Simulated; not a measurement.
# Bi4S4Hg6Cl16, a composed functional: a self-consistent calculation at fixed positions

Program: an electronic-structure code (development build), plane waves with its own PAW datasets. The cell is a crystal's, with a point defect. It was generated, and needn't be a real material.

## Input

Lengths are in Å, energies in eV and positions fractional. Keys for the starting density, mixing and convergence are left out.

```yaml
crystal:
  lattice:
    - [2.328714, 4.023708, 8.130925]
    - [6.521496, -3.881641, -0.068598]
    - [4.358836, 7.912187, -8.122325]
  atoms:
    - { symbol: Bi, position: [0.323749, 0.964364, 0.835322] }
    - { symbol: Bi, position: [0.788503, 0.473651, 0.376181] }
    - { symbol: Bi, position: [0.237589, 0.554027, 0.664374] }
    - { symbol: S, position: [0.719168, 0.033438, 0.114878] }
    - { symbol: Hg, position: [0.252639, 0.230678, 0.21516] }
    - { symbol: Hg, position: [0.73161, 0.804714, 0.752818] }
    - { symbol: Hg, position: [0.969751, 0.511678, 0.988687] }
    - { symbol: Hg, position: [0.512056, 0.015491, 0.490788] }
    - { symbol: Hg, position: [0.237286, 0.76739, 0.233986] }
    - { symbol: Hg, position: [0.746906, 0.246091, 0.745268] }
    - { symbol: Cl, position: [0.13135, 0.851306, 0.634608] }
    - { symbol: Cl, position: [0.639625, 0.377646, 0.113643] }
    - { symbol: Cl, position: [0.39435, 0.644583, 0.866441] }
    - { symbol: Cl, position: [0.91213, 0.119471, 0.405638] }
    - { symbol: Cl, position: [0.383594, 0.999921, 0.101633] }
    - { symbol: Cl, position: [0.896242, 0.524996, 0.583328] }
    - { symbol: Cl, position: [0.390359, 0.225651, 0.680305] }
    - { symbol: Cl, position: [0.877416, 0.731044, 0.194333] }
    - { symbol: Cl, position: [0.147399, 0.487329, 0.42212] }
    - { symbol: Cl, position: [0.62095, 0.997233, 0.901378] }
    - { symbol: Cl, position: [0.119489, 0.290614, 0.802823] }
    - { symbol: Cl, position: [0.577695, 0.731846, 0.315159] }
    - { symbol: Cl, position: [0.06019, 0.861075, 0.895559] }
    - { symbol: Cl, position: [0.563933, 0.31749, 0.385956] }
    - { symbol: Cl, position: [0.443688, 0.629581, 0.567757] }
    - { symbol: Cl, position: [0.950411, 0.175581, 0.08361] }
    - { symbol: Bi, position: [0.238656, 0.003915, 0.372257] }
    - { symbol: S, position: [0.732391, 0.512759, 0.884541] }
    - { symbol: S, position: [0.239803, 0.526891, 0.115859] }
    - { symbol: S, position: [0.765136, 0.009202, 0.610103] }
kpoints:
  mp_grid: { grid: [2, 3, 2], shift: [0.5, 0.0, 0.5] }
magnetization:
  spin_polarized: false
scf:
  occupations: { method: fermi_dirac }
  lower_state_search: "off"
hamiltonian:
  pseudopotentials: { kind: paw }
  xc: { exchange: { rpw86: 0.11, rpbe: 0.89 }, correlation: pbe }
basis:
  ecutwfc: 420
```

## Result

- Free energy: -153681.1914 eV per cell, -5122.7064 eV per atom (its zero depends on the PAW datasets)
- Energy extrapolated to zero smearing: -153681.0231 eV per cell
- Valence electrons: 316
- k-points at the start of the run: 6
- Spin: not polarised

Electrons near each atom are the smooth valence density's integral over a sphere (radii in Å: Bi 1.40, S 1.32, Hg 1.40, Cl 1.28). The spheres may overlap, only waves up to 11 Å⁻¹ are summed, and the values aren't ionic charges.

| Atom | Electrons |
|---|---|
| Bi 1 | 12.50 |
| Bi 2 | 12.57 |
| Bi 3 | 12.62 |
| S 4 | 4.69 |
| Hg 5 | 18.59 |
| Hg 6 | 18.47 |
| Hg 7 | 18.52 |
| Hg 8 | 18.57 |
| Hg 9 | 18.79 |
| Hg 10 | 18.45 |
| Cl 11 | 6.24 |
| Cl 12 | 6.03 |
| Cl 13 | 6.24 |
| Cl 14 | 6.10 |
| Cl 15 | 6.13 |
| Cl 16 | 6.23 |
| Cl 17 | 6.20 |
| Cl 18 | 6.07 |
| Cl 19 | 6.17 |
| Cl 20 | 6.20 |
| Cl 21 | 6.17 |
| Cl 22 | 6.14 |
| Cl 23 | 6.17 |
| Cl 24 | 6.26 |
| Cl 25 | 6.21 |
| Cl 26 | 6.07 |
| Bi 27 | 13.01 |
| S 28 | 5.21 |
| S 29 | 5.30 |
| S 30 | 5.27 |

Long-wave Fourier components of the smooth valence density, as its integral over the cell times exp(-iG·r), in electrons:

| h k l | d, Å | Re | Im |
|---|---|---|---|
| 0 0 1 | 11.870 | -8.24 | 5.73 |
| 1 0 0 | 9.153 | -4.06 | -13.4 |
| 1 0 -1 | 8.128 | 64.5 | 5.06 |
| 0 1 0 | 7.587 | 9.14 | 3.36 |
| 1 0 1 | 6.604 | -10.6 | -5.02 |
| 0 1 -1 | 6.458 | -2.94 | 0.88 |
| 0 1 1 | 6.329 | -19.5 | 4.23 |
| 0 0 2 | 5.935 | -38.6 | 9.30 |
| 1 -1 0 | 5.894 | -51.5 | -14.3 |
| 1 1 0 | 5.789 | -24.2 | -13.5 |
| 1 -1 -1 | 5.549 | 26.6 | 7.18 |
| 1 0 -2 | 5.545 | 16.8 | 21.0 |
| 1 1 -1 | 5.543 | 14.9 | -3.25 |
| 1 -1 1 | 5.045 | -23.6 | -9.41 |

This state isn't known to be the ground state.
